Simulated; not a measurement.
# La2O2Se, r2SCAN: a self-consistent calculation at fixed positions

Program: an electronic-structure code (development build), plane waves with its own PAW datasets. The cell is strained, with displaced atoms. It was generated, and needn't be a real material.

## Input

Lengths are in Å, energies in eV and positions fractional. Keys for the starting density, mixing and convergence are left out.

```yaml
crystal:
  lattice:
    - [2.010421, 3.555717, -0.038567]
    - [-2.002391, 3.551082, -0.016305]
    - [-0.038966, -0.055453, 6.978699]
  atoms:
    - { symbol: La, position: [0.319697, 0.339306, 0.300514] }
    - { symbol: La, position: [0.638066, 0.688641, 0.719331] }
    - { symbol: O, position: [0.372167, 0.322979, 0.62243] }
    - { symbol: O, position: [0.675662, 0.640388, 0.382246] }
    - { symbol: Se, position: [0.964272, 0.983815, 0.002356] }
kpoints:
  mp_grid: { grid: [5, 5, 3], shift: [0.5, 0.0, 0.5] }
magnetization:
  spin_polarized: false
scf:
  occupations: { method: gaussian, width: 0.0313 }
  lower_state_search: "off"
hamiltonian:
  pseudopotentials: { kind: paw }
  xc: r2scan
basis:
  ecutwfc: 500
```

## Result

- Free energy: -19156.0622 eV per cell, -3831.2124 eV per atom (its zero depends on the PAW datasets)
- Energy extrapolated to zero smearing: -19156.0622 eV per cell
- Valence electrons: 50
- k-points at the start of the run: 38
- Spin: not polarised

Electrons near each atom are the smooth valence density's integral over a sphere (radii in Å: La 1.40, O 0.95, Se 1.40). The spheres may overlap, only waves up to 11 Å⁻¹ are summed, and the values aren't ionic charges.

| Atom | Electrons |
|---|---|
| La 1 | 8.30 |
| La 2 | 8.28 |
| O 3 | 5.76 |
| O 4 | 5.73 |
| Se 5 | 15.23 |

Long-wave Fourier components of the smooth valence density, as the integral over the cell of the density times exp(-iG·r), in electrons:

| h k l | d, Å | Re | Im |
|---|---|---|---|
| 0 0 1 | 6.978 | 2.07 | 0.17 |
| 1 1 0 | 3.553 | 2.48 | 3.81 |
| 1 0 0 | 3.497 | 0.48 | 2.85 |
| 0 1 0 | 3.491 | 1.89 | 0.99 |
| 0 0 2 | 3.489 | 3.90 | 0.74 |
| 1 1 -1 | 3.186 | 13.2 | 2.96 |
| 1 0 -1 | 3.149 | 18.0 | 4.45 |
| 1 1 1 | 3.146 | 15.8 | 3.51 |
| 0 1 1 | 3.124 | 14.0 | 2.88 |
| 0 1 -1 | 3.119 | 18.0 | 0.88 |
| 1 0 1 | 3.105 | 14.3 | 0.40 |
| 1 1 -2 | 2.509 | 6.21 | 4.21 |
| 1 0 -2 | 2.492 | 15.6 | 1.72 |
| 1 1 2 | 2.470 | 16.2 | 2.30 |

This state isn't known to be the ground state.
